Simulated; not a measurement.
# Au2Ca4Os2, a composed functional: a self-consistent calculation at fixed positions

Program: an electronic-structure code (development build), plane waves with its own PAW datasets. The cell is a known structure type with other elements put in, at an estimated volume. It was generated, and needn't be a real material.

## Input

Lengths are in Å, energies in eV and positions fractional. Keys for the starting density, mixing and convergence are left out.

```yaml
crystal:
  lattice:
    - [3.66146016, 0.0, 0.0]
    - [1.83073058, -9.23400758, 0.0]
    - [0.0, 0.0, -5.02901266]
  atoms:
    - { symbol: Au, position: [0.04026, 0.91948, 0.75] }
    - { symbol: Au, position: [0.95974, 0.08052, 0.25] }
    - { symbol: Ca, position: [0.21499, 0.57002, 0.75] }
    - { symbol: Ca, position: [0.78501, 0.42998, 0.25] }
    - { symbol: Os, position: [0.80663, 0.38674, 0.75] }
    - { symbol: Os, position: [0.19337, 0.61326, 0.25] }
    - { symbol: Ca, position: [0.39767, 0.20466, 0.75] }
    - { symbol: Ca, position: [0.60233, 0.79534, 0.25] }
kpoints:
  mp_grid: { grid: [5, 2, 4], shift: [0.0, 0.5, 0.0] }
magnetization:
  spin_polarized: false
scf:
  occupations: { method: fermi_dirac, width: 0.0158 }
  lower_state_search: "off"
hamiltonian:
  pseudopotentials: { kind: paw }
  xc: { exchange: { slater: 0.76, rpw86: 0.24 }, correlation: pbesol }
basis:
  ecutwfc: 420
```

## Result

- Free energy: -55184.2993 eV per cell, -6898.0374 eV per atom (its zero depends on the PAW datasets)
- Energy extrapolated to zero smearing: -55184.2923 eV per cell
- Valence electrons: 110
- k-points at the start of the run: 15
- Spin: not polarised

Electrons near each atom are the smooth valence density's integral over a sphere (radii in Å: Au 1.40, Ca 1.40, Os 1.40). The spheres may overlap, only waves up to 11 Å⁻¹ are summed, and the values aren't ionic charges.

| Atom | Electrons |
|---|---|
| Au 1 | 17.70 |
| Au 2 | 17.70 |
| Ca 3 | 9.27 |
| Ca 4 | 9.27 |
| Os 5 | 15.19 |
| Os 6 | 15.19 |
| Ca 7 | 8.89 |
| Ca 8 | 8.89 |

Long-wave Fourier components of the smooth valence density, as its integral over the cell times exp(-iG·r), in electrons:

| h k l | d, Å | Re | Im |
|---|---|---|---|
| 0 1 0 | 9.234 | -2.95 | 0.00 |
| 0 2 0 | 4.617 | 17.0 | 0.00 |
| 0 1 1 | 4.417 | 9.41 | 0.00 |
| 0 1 -1 | 4.417 | -9.41 | 0.00 |
| 1 0 0 | 3.592 | 26.1 | 0.00 |
| 1 1 0 | 3.592 | 26.1 | 0.00 |
| 0 2 1 | 3.401 | -26.0 | 0.00 |
| 0 2 -1 | 3.401 | 26.0 | 0.00 |
| 1 -1 0 | 3.147 | -2.33 | 0.00 |
| 1 2 0 | 3.147 | -2.34 | 0.00 |
| 0 3 0 | 3.078 | -0.27 | 0.00 |
| 1 0 1 | 2.923 | 6.48 | 0.00 |
| 1 0 -1 | 2.923 | -6.48 | 0.00 |
| 1 1 1 | 2.923 | -6.47 | 0.00 |

This state isn't known to be the ground state.
